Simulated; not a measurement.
# In2Tl2Se4, PBE: a self-consistent calculation at fixed positions

Program: an electronic-structure code (development build), plane waves with its own PAW datasets. The cell is disordered. It was generated, and needn't be a real material.

## Input

Lengths are in Å, energies in eV and positions fractional. Keys for the starting density, mixing and convergence are left out.

```yaml
crystal:
  lattice:
    - [6.100322, -0.612985, -0.305645]
    - [0.447186, 5.853236, 0.704527]
    - [-0.073472, 0.362441, 6.412733]
  atoms:
    - { symbol: In, position: [0.617322, 0.012493, 0.658912] }
    - { symbol: In, position: [0.434906, 0.521278, 0.593653] }
    - { symbol: Tl, position: [0.611876, 0.736358, 0.138143] }
    - { symbol: Tl, position: [0.143868, 0.788655, 0.838392] }
    - { symbol: Se, position: [0.893318, 0.44199, 0.634816] }
    - { symbol: Se, position: [0.090178, 0.533298, 0.256824] }
    - { symbol: Se, position: [0.204633, 0.245264, 0.956398] }
    - { symbol: Se, position: [0.950944, 0.059205, 0.314325] }
kpoints:
  mp_grid: { grid: [3, 3, 3], shift: [0.5, 0.0, 0.5] }
magnetization:
  spin_polarized: false
scf:
  occupations: { method: fermi_dirac }
  lower_state_search: "off"
hamiltonian:
  pseudopotentials: { kind: paw }
  xc: pbe
basis:
  ecutwfc: 420
```

## Result

- Free energy: -55959.4120 eV per cell, -6994.9265 eV per atom (its zero depends on the PAW datasets)
- Energy extrapolated to zero smearing: -55959.3299 eV per cell
- Valence electrons: 116
- k-points at the start of the run: 14
- Spin: not polarised

Electrons near each atom are the smooth valence density's integral over a sphere (radii in Å: In 1.40, Tl 1.40, Se 1.40). The spheres may overlap, only waves up to 11 Å⁻¹ are summed, and the values aren't ionic charges.

| Atom | Electrons |
|---|---|
| In 1 | 11.31 |
| In 2 | 11.37 |
| Tl 3 | 11.20 |
| Tl 4 | 11.27 |
| Se 5 | 14.83 |
| Se 6 | 14.79 |
| Se 7 | 14.77 |
| Se 8 | 14.74 |

Long-wave Fourier components of the smooth valence density, as the integral over the cell of the density times exp(-iG·r), in electrons:

| h k l | d, Å | Re | Im |
|---|---|---|---|
| 0 0 1 | 6.313 | -4.42 | 3.54 |
| 1 0 0 | 6.124 | 21.3 | -6.70 |
| 0 1 0 | 5.821 | -11.7 | 0.10 |
| 0 1 1 | 4.703 | 12.6 | 0.33 |
| 1 0 -1 | 4.540 | -0.48 | -4.65 |
| 1 0 1 | 4.264 | 2.43 | -33.2 |
| 1 -1 0 | 4.258 | -0.33 | 22.0 |
| 1 1 0 | 4.181 | -9.32 | -1.10 |
| 0 1 -1 | 3.953 | 2.76 | 4.25 |
| 1 -1 -1 | 3.846 | -2.00 | 9.44 |
| 1 1 1 | 3.624 | -12.2 | -5.31 |
| 1 1 -1 | 3.362 | -15.9 | -3.46 |
| 1 -1 1 | 3.282 | 28.5 | -16.0 |
| 0 0 2 | 3.156 | -15.4 | -11.3 |

This state isn't known to be the ground state.
